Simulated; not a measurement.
# INi3, a composed functional: a self-consistent calculation at fixed positions

Program: an electronic-structure code (development build), plane waves with its own PAW datasets. The cell is a known structure type with other elements put in, then strained and with its atoms displaced. It was generated, and needn't be a real material.

## Input

Lengths are in Å, energies in eV and positions fractional. Keys for the starting density, mixing and convergence are left out.

```yaml
crystal:
  lattice:
    - [4.140304, 0.016046, -0.072077]
    - [0.016046, 4.119536, 0.020754]
    - [-0.072077, 0.020754, 4.072916]
  atoms:
    - { symbol: I, position: [0.937946, 0.042818, 0.874077] }
    - { symbol: Ni, position: [0.995045, 0.452833, 0.491634] }
    - { symbol: Ni, position: [0.342503, 0.056131, 0.483109] }
    - { symbol: Ni, position: [0.496597, 0.460875, 0.059525] }
kpoints:
  mp_grid: { grid: [4, 5, 5], shift: [0.0, 0.0, 0.5] }
magnetization:
  spin_polarized: false
scf:
  occupations: { method: gaussian, width: 0.1779 }
  lower_state_search: "off"
hamiltonian:
  pseudopotentials: { kind: paw }
  xc: { exchange: r2scan, correlation: pbe }
basis:
  ecutwfc: 500
```

## Result

- Free energy: -25057.4421 eV per cell, -6264.3605 eV per atom (its zero depends on the PAW datasets)
- Energy extrapolated to zero smearing: -25057.3976 eV per cell
- Valence electrons: 71
- k-points at the start of the run: 51
- Spin: not polarised

Electrons near each atom are the smooth valence density's integral over a sphere (radii in Å: I 1.40, Ni 1.38). The spheres may overlap, only waves up to 11 Å⁻¹ are summed, and the values aren't ionic charges.

| Atom | Electrons |
|---|---|
| I 1 | 15.22 |
| Ni 2 | 17.73 |
| Ni 3 | 17.71 |
| Ni 4 | 17.30 |

Long-wave Fourier components of the smooth valence density, as its integral over the cell times exp(-iG·r), in electrons:

| h k l | d, Å | Re | Im |
|---|---|---|---|
| 1 0 0 | 4.138 | 3.11 | -7.99 |
| 0 1 0 | 4.119 | -3.18 | -16.9 |
| 0 0 1 | 4.071 | -7.63 | 0.77 |
| 1 0 -1 | 2.954 | -8.34 | 1.71 |
| 1 1 0 | 2.931 | -0.79 | -7.62 |
| 0 1 1 | 2.911 | -5.22 | 14.5 |
| 1 -1 0 | 2.908 | 4.92 | -6.58 |
| 0 1 -1 | 2.881 | -5.09 | -7.03 |
| 1 0 1 | 2.852 | -16.0 | 24.3 |
| 1 -1 -1 | 2.403 | 35.2 | 8.32 |
| 1 1 -1 | 2.399 | 37.8 | 11.7 |
| 1 1 1 | 2.359 | 36.5 | 17.5 |
| 1 -1 1 | 2.331 | 23.6 | 10.2 |
| 2 0 0 | 2.069 | 22.1 | 15.8 |

This state isn't known to be the ground state.
